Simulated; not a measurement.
# MoSb2, LDA: a self-consistent calculation at fixed positions

Program: an electronic-structure code (development build), plane waves with its own PAW datasets. The cell is a known structure type with other elements put in, at an estimated volume. It was generated, and needn't be a real material.

## Input

Lengths are in Å, energies in eV and positions fractional. Keys for the starting density, mixing and convergence are left out.

```yaml
crystal:
  lattice:
    - [1.8737649, 3.24545222, 0.0]
    - [-1.8737649, 3.24545222, 0.0]
    - [0.0, 0.0, 5.14132876]
  atoms:
    - { symbol: Mo, position: [0.0, 0.0, 0.0] }
    - { symbol: Sb, position: [0.33333, 0.33334, 0.25] }
    - { symbol: Sb, position: [0.66667, 0.66666, 0.75] }
kpoints:
  mp_grid: { grid: [6, 6, 4], shift: [0.0, 0.0, 0.5] }
magnetization:
  spin_polarized: false
scf:
  occupations: { method: fermi_dirac }
  lower_state_search: "off"
hamiltonian:
  pseudopotentials: { kind: paw }
  xc: lda
basis:
  ecutwfc: 420
```

## Result

- Free energy: -17511.9617 eV per cell, -5837.3206 eV per atom (its zero depends on the PAW datasets)
- Energy extrapolated to zero smearing: -17511.9000 eV per cell
- Valence electrons: 44
- k-points at the start of the run: 20
- Spin: not polarised

Electrons near each atom are the smooth valence density's integral over a sphere (radii in Å: Mo 1.40, Sb 1.40). The spheres may overlap, only waves up to 11 Å⁻¹ are summed, and the values aren't ionic charges.

| Atom | Electrons |
|---|---|
| Mo 1 | 13.33 |
| Sb 2 | 13.47 |
| Sb 3 | 13.47 |

Long-wave Fourier components of the smooth valence density, as its integral over the cell times exp(-iG·r), in electrons:

| h k l | d, Å | Re | Im |
|---|---|---|---|
| 0 0 1 | 5.141 | 11.3 | 0.00 |
| 0 1 0 | 3.245 | -0.97 | 0.00 |
| 1 0 0 | 3.245 | -0.97 | 0.00 |
| 1 1 0 | 3.245 | -0.97 | 0.00 |
| 0 1 1 | 2.744 | -7.19 | 0.00 |
| 0 1 -1 | 2.744 | 21.2 | 0.00 |
| 1 0 1 | 2.744 | -7.19 | 0.00 |
| 1 0 -1 | 2.744 | 21.2 | 0.00 |
| 1 1 1 | 2.744 | 21.2 | 0.00 |
| 1 1 -1 | 2.744 | -7.19 | 0.00 |
| 0 0 2 | 2.571 | -9.08 | 0.00 |
| 0 1 2 | 2.015 | 10.3 | 0.00 |
| 0 1 -2 | 2.015 | 10.4 | 0.00 |
| 1 0 2 | 2.015 | 10.3 | 0.00 |

This state isn't known to be the ground state.
